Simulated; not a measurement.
# C4H4Ge, PBE: a self-consistent calculation at fixed positions

Program: an electronic-structure code (development build), plane waves with its own PAW datasets. The cell is a crystal's, with a point defect. It was generated, and needn't be a real material.

## Input

Lengths are in Å, energies in eV and positions fractional. Keys for the starting density, mixing and convergence are left out.

```yaml
crystal:
  lattice:
    - [-6.942422, 0.023568, 0.09404]
    - [-0.030865, -3.435298, 3.013968]
    - [-0.053768, 3.450321, 3.030189]
  atoms:
    - { symbol: C, position: [0.940564, 0.922176, 0.059421] }
    - { symbol: C, position: [0.054396, 0.043849, 0.927927] }
    - { symbol: C, position: [0.434014, 0.569829, 0.418795] }
    - { symbol: C, position: [0.56972, 0.417418, 0.569877] }
    - { symbol: H, position: [0.826999, 0.800707, 0.211609] }
    - { symbol: H, position: [0.19166, 0.201718, 0.788978] }
    - { symbol: H, position: [0.323061, 0.705202, 0.280171] }
    - { symbol: H, position: [0.66325, 0.277066, 0.722191] }
    - { symbol: Ge, position: [0.09233, 0.609416, 0.642854] }
kpoints:
  mp_grid: { grid: [3, 4, 4], shift: [0.5, 0.0, 0.0] }
magnetization:
  spin_polarized: false
scf:
  occupations: { method: fermi_dirac }
  lower_state_search: "off"
hamiltonian:
  pseudopotentials: { kind: paw }
  xc: pbe
total_charge: 1
basis:
  ecutwfc: 420
```

## Result

- Free energy: -5352.9422 eV per cell, -594.7714 eV per atom (its zero depends on the PAW datasets)
- Energy extrapolated to zero smearing: -5352.9032 eV per cell
- Valence electrons: 33
- k-points at the start of the run: 26
- Spin: not polarised

Electrons near each atom are the smooth valence density's integral over a sphere (radii in Å: C 1.06, H 0.66, Ge 1.40). The spheres may overlap, only waves up to 11 Å⁻¹ are summed, and the values aren't ionic charges.

| Atom | Electrons |
|---|---|
| C 1 | 4.42 |
| C 2 | 4.38 |
| C 3 | 3.83 |
| C 4 | 3.79 |
| H 5 | 0.65 |
| H 6 | 0.55 |
| H 7 | 0.66 |
| H 8 | 0.67 |
| Ge 9 | 12.39 |

Long-wave Fourier components of the smooth valence density, as its integral over the cell times exp(-iG·r), in electrons:

| h k l | d, Å | Re | Im |
|---|---|---|---|
| 1 0 0 | 6.940 | 10.6 | -6.84 |
| 0 0 1 | 4.552 | -6.84 | 8.95 |
| 0 1 0 | 4.531 | -8.41 | 7.59 |
| 1 0 1 | 3.851 | 8.47 | 11.1 |
| 1 1 0 | 3.823 | 6.79 | 11.1 |
| 1 -1 0 | 3.766 | -1.20 | -1.84 |
| 1 0 -1 | 3.763 | -0.37 | -3.55 |
| 2 0 0 | 3.470 | 10.3 | -9.38 |
| 0 1 -1 | 3.443 | 14.6 | 2.33 |
| 1 -1 1 | 3.092 | 11.3 | -7.16 |
| 1 1 -1 | 3.076 | 6.04 | -3.24 |
| 0 1 1 | 3.021 | 11.2 | -8.54 |
| 1 1 1 | 2.798 | -4.82 | -7.33 |
| 2 0 1 | 2.794 | 8.98 | 8.43 |

This state isn't known to be the ground state.
